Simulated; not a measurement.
# Sn2Tb2V2, PBE: a self-consistent calculation at fixed positions

Program: an electronic-structure code (development build), plane waves with its own PAW datasets. The cell is a known structure type with other elements put in, at an estimated volume. It was generated, and needn't be a real material.

## Input

Lengths are in Å, energies in eV and positions fractional. Keys for the starting density, mixing and convergence are left out.

```yaml
crystal:
  lattice:
    - [4.176395, 0.0, 0.0]
    - [0.0, 4.176395, 0.0]
    - [0.0, 0.0, 7.894919]
  atoms:
    - { symbol: Sn, position: [0.25, 0.25, 0.2427] }
    - { symbol: Sn, position: [0.75, 0.75, 0.7573] }
    - { symbol: Tb, position: [0.25, 0.25, 0.6526] }
    - { symbol: Tb, position: [0.75, 0.75, 0.3474] }
    - { symbol: V, position: [0.75, 0.25, 0.0] }
    - { symbol: V, position: [0.25, 0.75, 0.0] }
kpoints:
  mp_grid: { grid: [4, 4, 3], shift: [0.5, 0.5, 0.0] }
magnetization:
  spin_polarized: false
scf:
  occupations: { method: fermi_dirac, width: 0.1138 }
  lower_state_search: "off"
hamiltonian:
  pseudopotentials: { kind: paw }
  xc: pbe
basis:
  ecutwfc: 420
```

## Result

- Free energy: -37752.3011 eV per cell, -6292.0502 eV per atom (its zero depends on the PAW datasets)
- Energy extrapolated to zero smearing: -37751.2650 eV per cell
- Valence electrons: 92
- k-points at the start of the run: 6
- Spin: not polarised

Electrons near each atom are the smooth valence density's integral over a sphere (radii in Å: Sn 1.40, Tb 1.40, V 1.40). The spheres may overlap, only waves up to 11 Å⁻¹ are summed, and the values aren't ionic charges.

| Atom | Electrons |
|---|---|
| Sn 1 | 12.54 |
| Sn 2 | 12.54 |
| Tb 3 | 16.90 |
| Tb 4 | 16.90 |
| V 5 | 11.93 |
| V 6 | 11.93 |

Long-wave Fourier components of the smooth valence density, as its integral over the cell times exp(-iG·r), in electrons:

| h k l | d, Å | Re | Im |
|---|---|---|---|
| 0 0 1 | 7.895 | 5.37 | 0.00 |
| 0 0 2 | 3.947 | -9.83 | 0.00 |
| 0 1 1 | 3.692 | 2.73 | 0.00 |
| 0 1 -1 | 3.692 | -2.73 | 0.00 |
| 1 0 1 | 3.692 | 2.73 | 0.00 |
| 1 0 -1 | 3.692 | -2.73 | 0.00 |
| 1 1 0 | 2.953 | -22.8 | 0.00 |
| 1 -1 0 | 2.953 | 22.8 | 0.00 |
| 0 1 2 | 2.869 | -22.5 | 0.00 |
| 0 1 -2 | 2.869 | 22.5 | 0.00 |
| 1 0 2 | 2.869 | -22.5 | 0.00 |
| 1 0 -2 | 2.869 | 22.5 | 0.00 |
| 1 1 1 | 2.766 | 27.4 | 0.00 |
| 1 1 -1 | 2.766 | 27.4 | 0.00 |

This state isn't known to be the ground state.
